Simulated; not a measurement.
# Si2Au2Yb2, r2SCAN: a self-consistent calculation at fixed positions

Program: an electronic-structure code (development build), plane waves with its own PAW datasets. The cell is strained, with displaced atoms. It was generated, and needn't be a real material.

## Input

Lengths are in Å, energies in eV and positions fractional. Keys for the starting density, mixing and convergence are left out.

```yaml
crystal:
  lattice:
    - [-2.199304, 3.663717, 3.767775]
    - [4.365655, -0.081998, 0.056917]
    - [2.068335, 3.561198, -3.748742]
  atoms:
    - { symbol: Si, position: [0.632749, 0.316604, 0.999241] }
    - { symbol: Si, position: [0.038127, 0.346166, 0.356935] }
    - { symbol: Au, position: [0.226544, 0.98666, 0.222318] }
    - { symbol: Au, position: [0.784316, 0.995252, 0.774875] }
    - { symbol: Yb, position: [0.635253, 0.634529, 0.372944] }
    - { symbol: Yb, position: [0.207107, 0.707167, 0.804398] }
kpoints:
  mp_grid: { grid: [4, 5, 4], shift: [0.5, 0.0, 0.5] }
magnetization:
  spin_polarized: false
scf:
  occupations: { method: fermi_dirac, width: 0.0307 }
  lower_state_search: standard
hamiltonian:
  pseudopotentials: { kind: paw }
  xc: r2scan
basis:
  ecutwfc: 500
```

## Result

- Free energy: -55221.5083 eV per cell, -9203.5847 eV per atom (its zero depends on the PAW datasets)
- Energy extrapolated to zero smearing: -55221.5013 eV per cell
- Valence electrons: 94
- k-points at the start of the run: 40
- Spin: not polarised

Electrons near each atom are the smooth valence density's integral over a sphere (radii in Å: Si 1.40, Au 1.40, Yb 1.40). The spheres may overlap, only waves up to 11 Å⁻¹ are summed, and the values aren't ionic charges.

| Atom | Electrons |
|---|---|
| Si 1 | 3.41 |
| Si 2 | 3.44 |
| Au 3 | 18.12 |
| Au 4 | 18.02 |
| Yb 5 | 22.10 |
| Yb 6 | 22.07 |

Long-wave Fourier components of the smooth valence density, as its integral over the cell times exp(-iG·r), in electrons:

| h k l | d, Å | Re | Im |
|---|---|---|---|
| 1 0 0 | 5.242 | -1.56 | -3.20 |
| 0 0 1 | 5.210 | -1.22 | 2.62 |
| 0 1 0 | 3.823 | 8.88 | 30.3 |
| 1 -1 0 | 3.797 | 2.85 | -0.44 |
| 1 0 -1 | 3.786 | 9.22 | -27.3 |
| 1 -1 -1 | 3.738 | 6.90 | 24.7 |
| 0 1 1 | 3.674 | 4.00 | 0.91 |
| 1 0 1 | 3.611 | 8.32 | -1.38 |
| 0 1 -1 | 2.707 | 14.8 | -7.04 |
| 1 1 0 | 2.670 | 15.7 | -7.46 |
| 1 -1 1 | 2.664 | -35.1 | -24.5 |
| 2 -1 -1 | 2.655 | 14.9 | -7.14 |
| 2 -1 0 | 2.643 | -32.8 | 29.4 |
| 2 0 0 | 2.621 | -33.5 | -22.4 |

This state isn't known to be the ground state.
